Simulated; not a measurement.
# ErMg, a composed functional: a self-consistent calculation at fixed positions

Program: an electronic-structure code (development build), plane waves with its own PAW datasets. The cell is a known structure type with other elements put in, at an estimated volume. It was generated, and needn't be a real material.

## Input

Lengths are in Å, energies in eV and positions fractional. Keys for the starting density, mixing and convergence are left out.

```yaml
crystal:
  lattice:
    - [3.674455, 0.0, 0.0]
    - [0.0, 3.674455, 0.0]
    - [0.0, 0.0, 3.674455]
  atoms:
    - { symbol: Er, position: [0.5, 0.5, 0.5] }
    - { symbol: Mg, position: [0.0, 0.0, 0.0] }
kpoints:
  mp_grid: { grid: [5, 5, 5], shift: [0.0, 0.0, 0.0] }
magnetization:
  spin_polarized: false
scf:
  occupations: { method: fermi_dirac }
  lower_state_search: standard
hamiltonian:
  pseudopotentials: { kind: paw }
  xc: { exchange: r2scan, correlation: pbesol }
basis:
  ecutwfc: 500
```

## Result

- Free energy: -14036.3164 eV per cell, -7018.1582 eV per atom (its zero depends on the PAW datasets)
- Energy extrapolated to zero smearing: -14036.1370 eV per cell
- Valence electrons: 32
- k-points at the start of the run: 63 (the crystal's symmetry wasn't imposed)
- Spin: not polarised

Electrons near each atom are the smooth valence density's integral over a sphere (radii in Å: Er 1.40, Mg 1.40). The spheres may overlap, only waves up to 11 Å⁻¹ are summed, and the values aren't ionic charges.

| Atom | Electrons |
|---|---|
| Er 1 | 19.97 |
| Mg 2 | 9.03 |

Long-wave Fourier components of the smooth valence density, as its integral over the cell times exp(-iG·r), in electrons:

| h k l | d, Å | Re | Im |
|---|---|---|---|
| 0 0 1 | 3.675 | -8.49 | 0.00 |
| 0 1 0 | 3.675 | -8.49 | 0.00 |
| 1 0 0 | 3.675 | -8.49 | 0.00 |
| 0 1 1 | 2.598 | 19.7 | 0.00 |
| 0 1 -1 | 2.598 | 19.7 | 0.00 |
| 1 0 1 | 2.598 | 19.7 | 0.00 |
| 1 0 -1 | 2.598 | 19.7 | 0.00 |
| 1 1 0 | 2.598 | 19.7 | 0.00 |
| 1 -1 0 | 2.598 | 19.7 | 0.00 |
| 1 1 1 | 2.121 | -5.16 | 0.00 |
| 1 1 -1 | 2.121 | -5.16 | 0.00 |
| 1 -1 1 | 2.121 | -5.16 | 0.00 |
| 1 -1 -1 | 2.121 | -5.16 | 0.00 |
| 0 0 2 | 1.837 | 14.8 | 0.00 |

This state isn't known to be the ground state.
